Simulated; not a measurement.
# KH, r2SCAN: a self-consistent calculation at fixed positions

Program: an electronic-structure code (development build), plane waves with its own PAW datasets. The system is an isolated atom, molecule or cluster in a periodic box.

## Input

Lengths are in Å, energies in eV and positions fractional. Keys for the starting density, mixing and convergence are left out.

```yaml
crystal:
  lattice:
    - [10.744911, 0.0, 0.0]
    - [0.0, 10.475748, 0.0]
    - [0.0, 0.0, 11.559729]
  atoms:
    - { symbol: K, position: [0.45580429, 0.455089048, 0.586467402], spin: 2.0 }
    - { symbol: H, position: [0.54419571, 0.544910952, 0.413532598], spin: 0.0 }
kpoints:
  mp_grid: { grid: [1, 1, 1], shift: [0.0, 0.0, 0.0] }
magnetization:
  spin_polarized: true
scf:
  occupations: { method: fermi_dirac }
hamiltonian:
  pseudopotentials: { kind: paw }
  xc: r2scan
basis:
  ecutwfc: 500
```

## Result

- Free energy: -1557.0925 eV per cell, -778.5462 eV per atom (its zero depends on the PAW datasets)
- Energy extrapolated to zero smearing: -1557.0925 eV per cell
- Valence electrons: 10
- k-points at the start of the run: 1
- Spin: collinear, with every site's spin moment under 0.01 μB

Electrons near each atom are the smooth valence density's integral over a sphere (radii in Å: K 1.40, H 0.66). The spheres may overlap, only waves up to 11 Å⁻¹ are summed, and the values aren't ionic charges.

| Atom | Electrons |
|---|---|
| K 1 | 7.81 |
| H 2 | 0.57 |

Long-wave Fourier components of the smooth valence density, as its integral over the cell times exp(-iG·r), in electrons:

| h k l | d, Å | Re | Im |
|---|---|---|---|
| 0 0 1 | 11.560 | -8.22 | 3.27 |
| 1 0 0 | 10.745 | -9.16 | -1.73 |
| 0 1 0 | 10.476 | -9.12 | -1.75 |
| 1 0 1 | 7.870 | 8.82 | -1.62 |
| 1 0 -1 | 7.870 | 6.26 | 4.47 |
| 0 1 1 | 7.763 | 8.81 | -1.59 |
| 0 1 -1 | 7.763 | 6.22 | 4.48 |
| 1 1 0 | 7.501 | 7.69 | 3.25 |
| 1 -1 0 | 7.501 | 9.05 | -0.03 |
| 1 1 1 | 6.292 | -8.70 | -0.10 |
| 1 1 -1 | 6.292 | -3.97 | -5.26 |
| 1 -1 1 | 6.292 | -7.45 | 3.11 |
| 1 -1 -1 | 6.292 | -7.48 | -3.07 |
| 0 0 2 | 5.780 | 4.00 | -5.14 |

This state isn't known to be the ground state.
